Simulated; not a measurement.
# Cs2S, a composed functional: a self-consistent calculation at fixed positions

Program: an electronic-structure code (development build), plane waves with its own PAW datasets. The cell is a known structure type with other elements put in, at an estimated volume. It was generated, and needn't be a real material.

## Input

Lengths are in Å, energies in eV and positions fractional. Keys for the starting density, mixing and convergence are left out.

```yaml
crystal:
  lattice:
    - [0.0, 3.924666, 3.924666]
    - [3.924666, 0.0, 3.924666]
    - [3.924666, 3.924666, 0.0]
  atoms:
    - { symbol: Cs, position: [0.25, 0.25, 0.25] }
    - { symbol: Cs, position: [0.75, 0.75, 0.75] }
    - { symbol: S, position: [0.0, 0.0, 0.0] }
kpoints:
  mp_grid: { grid: [2, 2, 2], shift: [0, 0, 0] }
magnetization:
  spin_polarized: false
scf:
  occupations: { method: fermi_dirac }
hamiltonian:
  pseudopotentials: { kind: paw }
  xc:
    exchange: pbe
    correlation: pbe
    exx: { coeff: 0.218, omega: 0.321 }
basis:
  ecutwfc: 420
```

## Result

The hybrid ran on the mesh above. Its free energy and density were then corrected to a 4×4×4 mesh, by adding the change that a PBE run showed between the two meshes.

- Free energy: -12255.6285 eV per cell, -4085.2095 eV per atom (its zero depends on the PAW datasets)
- Valence electrons: 24
- k-points at the start of the run: 3
- Spin: not polarised

Electrons near each atom are the smooth valence density's integral over a sphere (radii in Å: Cs 1.40, S 1.32). The spheres may overlap, only waves up to 11 Å⁻¹ are summed, and the values aren't ionic charges.

| Atom | Electrons |
|---|---|
| Cs 1 | 6.72 |
| Cs 2 | 6.72 |
| S 3 | 5.29 |

Long-wave Fourier components of the smooth valence density, as the integral over the cell of the density times exp(-iG·r), in electrons:

| h k l | d, Å | Re | Im |
|---|---|---|---|
| 0 1 0 | 4.532 | 4.63 | 0.00 |
| 1 0 0 | 4.532 | 4.63 | 0.00 |
| 0 0 1 | 4.532 | 4.63 | 0.00 |
| 1 1 1 | 4.532 | 4.63 | 0.00 |
| 1 1 0 | 3.925 | -5.23 | 0.00 |
| 0 1 1 | 3.925 | -5.23 | 0.00 |
| 1 0 1 | 3.925 | -5.23 | 0.00 |
| 1 -1 0 | 2.775 | 7.24 | 0.00 |
| 1 2 1 | 2.775 | 7.24 | 0.00 |
| 2 1 1 | 2.775 | 7.24 | 0.00 |
| 0 1 -1 | 2.775 | 7.24 | 0.00 |
| 1 0 -1 | 2.775 | 7.24 | 0.00 |
| 1 1 2 | 2.775 | 7.24 | 0.00 |
| 0 2 1 | 2.367 | 1.44 | 0.00 |

This state isn't known to be the ground state.
